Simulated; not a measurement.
# Cs2Pt2Te2, r2SCAN: a self-consistent calculation at fixed positions

Program: an electronic-structure code (development build), plane waves with its own PAW datasets. The cell is a known structure type with other elements put in, then strained and with its atoms displaced. It was generated, and needn't be a real material.

## Input

Lengths are in Å, energies in eV and positions fractional. Keys for the starting density, mixing and convergence are left out.

```yaml
crystal:
  lattice:
    - [6.047685, -0.026923, 0.051578]
    - [-0.023091, 5.324615, 0.101942]
    - [0.059559, 0.13725, 6.994851]
  atoms:
    - { symbol: Cs, position: [0.258991, 0.447968, 0.699798] }
    - { symbol: Cs, position: [0.75278, 0.487725, 0.341379] }
    - { symbol: Pt, position: [0.001053, 0.99652, 0.034153] }
    - { symbol: Pt, position: [0.519648, 0.002018, 0.975877] }
    - { symbol: Te, position: [0.252953, 0.048269, 0.306933] }
    - { symbol: Te, position: [0.758829, 0.983379, 0.692124] }
kpoints:
  mp_grid: { grid: [3, 4, 3], shift: [0.5, 0.5, 0.0] }
magnetization:
  spin_polarized: false
scf:
  occupations: { method: fermi_dirac }
  lower_state_search: "off"
hamiltonian:
  pseudopotentials: { kind: paw }
  xc: r2scan
basis:
  ecutwfc: 500
```

## Result

- Free energy: -50437.7140 eV per cell, -8406.2857 eV per atom (its zero depends on the PAW datasets)
- Energy extrapolated to zero smearing: -50437.6360 eV per cell
- Valence electrons: 86
- k-points at the start of the run: 18
- Spin: not polarised

Electrons near each atom are the smooth valence density's integral over a sphere (radii in Å: Cs 1.40, Pt 1.40, Te 1.40). The spheres may overlap, only waves up to 11 Å⁻¹ are summed, and the values aren't ionic charges.

| Atom | Electrons |
|---|---|
| Cs 1 | 6.69 |
| Cs 2 | 6.69 |
| Pt 3 | 16.87 |
| Pt 4 | 16.90 |
| Te 5 | 14.18 |
| Te 6 | 14.22 |

Long-wave Fourier components of the smooth valence density, as its integral over the cell times exp(-iG·r), in electrons:

| h k l | d, Å | Re | Im |
|---|---|---|---|
| 0 0 1 | 6.990 | 16.1 | -0.26 |
| 1 0 0 | 6.047 | 0.38 | 1.85 |
| 0 1 0 | 5.321 | 44.4 | -4.84 |
| 1 0 1 | 4.613 | -14.1 | -4.42 |
| 1 0 -1 | 4.535 | 13.7 | 5.09 |
| 0 1 1 | 4.316 | 20.1 | 0.90 |
| 0 1 -1 | 4.157 | 26.0 | 2.33 |
| 1 -1 0 | 4.013 | 6.47 | 1.12 |
| 1 1 0 | 3.977 | -5.02 | 2.44 |
| 1 1 1 | 3.518 | -24.9 | -0.48 |
| 1 -1 -1 | 3.508 | 24.3 | 5.87 |
| 0 0 2 | 3.495 | 2.31 | -0.29 |
| 1 -1 1 | 3.454 | -27.8 | -2.21 |
| 1 1 -1 | 3.398 | 27.0 | 5.38 |

This state isn't known to be the ground state.
